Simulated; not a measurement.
# Li3BrF, a composed functional with spin-orbit coupling: a self-consistent calculation at fixed positions

Program: an electronic-structure code (development build), plane waves with its own PAW datasets. The cell is a known structure type with other elements put in, at an estimated volume. It was generated, and needn't be a real material.

## Input

Lengths are in Å, energies in eV and positions fractional. Keys for the starting density, mixing and convergence are left out.

```yaml
crystal:
  lattice:
    - [4.163145, 0.0, 0.0]
    - [0.0, 4.163145, 0.0]
    - [0.0, 0.0, 4.163145]
  atoms:
    - { symbol: Li, position: [0.5, 0.0, 0.0] }
    - { symbol: Li, position: [0.0, 0.5, 0.0] }
    - { symbol: Li, position: [0.0, 0.0, 0.5] }
    - { symbol: Br, position: [0.5, 0.5, 0.5] }
    - { symbol: F, position: [0.0, 0.0, 0.0] }
kpoints:
  mp_grid: { grid: [3, 3, 3], shift: [0, 0, 0] }
magnetization:
  noncollinear: true
  spin_orbit: true
scf:
  occupations: { method: gaussian, width: 0.0299 }
hamiltonian:
  pseudopotentials: { kind: paw_fr }
  xc:
    exchange: pbe
    correlation: pbe
    exx: { coeff: 0.157, omega: 0.312 }
basis:
  ecutwfc: 420
```

## Result

The hybrid ran on the mesh above. Its free energy and density were then corrected to a 4×4×4 mesh, by adding the change that a PBE run showed between the two meshes.

- Free energy: -4210.6278 eV per cell, -842.1256 eV per atom (its zero depends on the PAW datasets)
- Valence electrons: 23
- k-points at the start of the run: 4
- Spin: spinor wavefunctions, with every site's spin moment under 0.01 μB

Electrons near each atom are the smooth valence density's integral over a sphere (radii in Å: Li 1.40, Br 1.40, F 0.96). The spheres may overlap, only waves up to 11 Å⁻¹ are summed, and the values aren't ionic charges.

| Atom | Electrons |
|---|---|
| Li 1 | 2.77 |
| Li 2 | 2.77 |
| Li 3 | 2.77 |
| Br 4 | 6.08 |
| F 5 | 6.74 |

Long-wave Fourier components of the smooth valence density, as its integral over the cell times exp(-iG·r), in electrons:

| h k l | d, Å | Re | Im |
|---|---|---|---|
| 0 0 1 | 4.163 | 3.92 | 0.00 |
| 0 1 0 | 4.163 | 3.92 | 0.00 |
| 1 0 0 | 4.163 | 3.92 | 0.00 |
| 0 1 1 | 2.944 | 6.38 | 0.00 |
| 0 1 -1 | 2.944 | 6.38 | 0.00 |
| 1 0 1 | 2.944 | 6.38 | 0.00 |
| 1 0 -1 | 2.944 | 6.38 | 0.00 |
| 1 1 0 | 2.944 | 6.38 | 0.00 |
| 1 -1 0 | 2.944 | 6.38 | 0.00 |
| 1 1 1 | 2.404 | -1.75 | 0.00 |
| 1 1 -1 | 2.404 | -1.75 | 0.00 |
| 1 -1 1 | 2.404 | -1.75 | 0.00 |
| 1 -1 -1 | 2.404 | -1.75 | 0.00 |
| 0 0 2 | 2.082 | 9.70 | 0.00 |

This state isn't known to be the ground state.
